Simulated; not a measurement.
# Ir2S4, LDA: a self-consistent calculation at fixed positions

Program: an electronic-structure code (development build), plane waves with its own PAW datasets. The cell is a known structure type with other elements put in, at an estimated volume. It was generated, and needn't be a real material.

## Input

Lengths are in Å, energies in eV and positions fractional. Keys for the starting density, mixing and convergence are left out.

```yaml
crystal:
  lattice:
    - [3.45728303, 0.0, 0.0]
    - [0.0, 4.63324232, 0.0]
    - [0.0, 0.0, 5.52681717]
  atoms:
    - { symbol: Ir, position: [0.0, 0.0, 0.0] }
    - { symbol: Ir, position: [0.5, 0.5, 0.5] }
    - { symbol: S, position: [0.0, 0.21, 0.37] }
    - { symbol: S, position: [0.5, 0.29, 0.87] }
    - { symbol: S, position: [0.0, 0.79, 0.63] }
    - { symbol: S, position: [0.5, 0.71, 0.13] }
kpoints:
  mp_grid: { grid: [5, 4, 3], shift: [0.5, 0.0, 0.5] }
magnetization:
  spin_polarized: false
scf:
  occupations: { method: gaussian, width: 0.0167 }
  lower_state_search: "off"
hamiltonian:
  pseudopotentials: { kind: paw }
  xc: lda
basis:
  ecutwfc: 420
```

## Result

- Free energy: -26807.1222 eV per cell, -4467.8537 eV per atom (its zero depends on the PAW datasets)
- Energy extrapolated to zero smearing: -26807.1219 eV per cell
- Valence electrons: 58
- k-points at the start of the run: 18
- Spin: not polarised

Electrons near each atom are the smooth valence density's integral over a sphere (radii in Å: Ir 1.40, S 1.32). The spheres may overlap, only waves up to 11 Å⁻¹ are summed, and the values aren't ionic charges.

| Atom | Electrons |
|---|---|
| Ir 1 | 16.64 |
| Ir 2 | 16.64 |
| S 3 | 5.75 |
| S 4 | 5.75 |
| S 5 | 5.75 |
| S 6 | 5.75 |

Long-wave Fourier components of the smooth valence density, as its integral over the cell times exp(-iG·r), in electrons:

| h k l | d, Å | Re | Im |
|---|---|---|---|
| 0 1 1 | 3.551 | 20.7 | 0.00 |
| 0 1 -1 | 3.551 | 20.7 | 0.00 |
| 1 0 1 | 2.931 | 12.7 | 0.00 |
| 1 0 -1 | 2.931 | 12.7 | 0.00 |
| 1 1 0 | 2.771 | 20.5 | 0.00 |
| 1 -1 0 | 2.771 | 20.5 | 0.00 |
| 0 0 2 | 2.763 | 17.8 | 0.00 |
| 1 1 1 | 2.477 | -4.85 | 0.00 |
| 1 1 -1 | 2.477 | 4.85 | 0.00 |
| 1 -1 1 | 2.477 | 4.85 | 0.00 |
| 1 -1 -1 | 2.477 | -4.85 | 0.00 |
| 0 1 2 | 2.373 | 5.91 | 0.00 |
| 0 1 -2 | 2.373 | -5.91 | 0.00 |
| 0 2 0 | 2.317 | 9.42 | 0.00 |

This state isn't known to be the ground state.
